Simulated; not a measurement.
# TbSe2Rb, r2SCAN0: a self-consistent calculation at fixed positions

Program: an electronic-structure code (development build), plane waves with its own PAW datasets. The cell is a known structure type with other elements put in, at an estimated volume. It was generated, and needn't be a real material.

## Input

Lengths are in Å, energies in eV and positions fractional. Keys for the starting density, mixing and convergence are left out.

```yaml
crystal:
  lattice:
    - [2.076673, 3.5969, 0.0]
    - [-2.076673, 3.5969, 0.0]
    - [0.0, -2.397933, 7.803718]
  atoms:
    - { symbol: Tb, position: [0.5, 0.5, 0.5], spin: 6.0 }
    - { symbol: Se, position: [0.2312, 0.2312, 0.6936], spin: 0.0 }
    - { symbol: Se, position: [0.7688, 0.7688, 0.3064], spin: 0.0 }
    - { symbol: Rb, position: [0.0, 0.0, 0.0], spin: 0.0 }
kpoints:
  mp_grid: { grid: [5, 5, 3], shift: [0, 0, 0] }
magnetization:
  spin_polarized: true
scf:
  occupations: { method: fermi_dirac }
hamiltonian:
  pseudopotentials: { kind: paw }
  xc: r2scan0
basis:
  ecutwfc: 500
```

## Result

- Free energy: -24195.1913 eV per cell, -6048.7978 eV per atom (its zero depends on the PAW datasets)
- Energy extrapolated to zero smearing: -24195.1913 eV per cell
- Valence electrons: 60
- k-points at the start of the run: 24
- Spin: collinear
- Total spin moment of the cell: about 6.0 μB

Electrons near each atom are the smooth valence density's integral over a sphere (radii in Å: Tb 1.40, Se 1.40, Rb 1.40). The spheres may overlap, only waves up to 11 Å⁻¹ are summed, and the values aren't ionic charges. The spin moments are the program's own, from other spheres that don't overlap.

| Atom | Electrons | Spin moment, μB |
|---|---|---|
| Tb 1 | 16.63 | 6.02 |
| Se 2 | 15.23 | -0.03 |
| Se 3 | 15.23 | -0.03 |
| Rb 4 | 7.48 | 0.00 |

Long-wave Fourier components of the smooth valence density, as its integral over the cell times exp(-iG·r), in electrons:

| h k l | d, Å | Re | Im |
|---|---|---|---|
| 0 0 1 | 7.804 | -19.9 | 0.00 |
| 0 0 2 | 3.902 | -0.33 | 0.00 |
| 0 1 0 | 3.555 | -4.89 | 0.00 |
| 1 0 0 | 3.555 | -4.89 | 0.00 |
| 1 1 -1 | 3.555 | -4.89 | 0.00 |
| 0 1 -1 | 3.438 | -5.73 | 0.00 |
| 1 0 -1 | 3.438 | -5.73 | 0.00 |
| 1 1 0 | 3.438 | -5.73 | 0.00 |
| 0 1 1 | 3.064 | 35.8 | 0.00 |
| 1 0 1 | 3.064 | 35.8 | 0.00 |
| 1 1 -2 | 3.064 | 35.8 | 0.00 |
| 0 1 -2 | 2.852 | 4.67 | 0.00 |
| 1 0 -2 | 2.852 | 4.67 | 0.00 |
| 1 1 1 | 2.852 | 4.67 | 0.00 |

This state isn't known to be the ground state. A hybrid can settle in a wrong state on a partly filled d or f shell, so these values are doubtful.
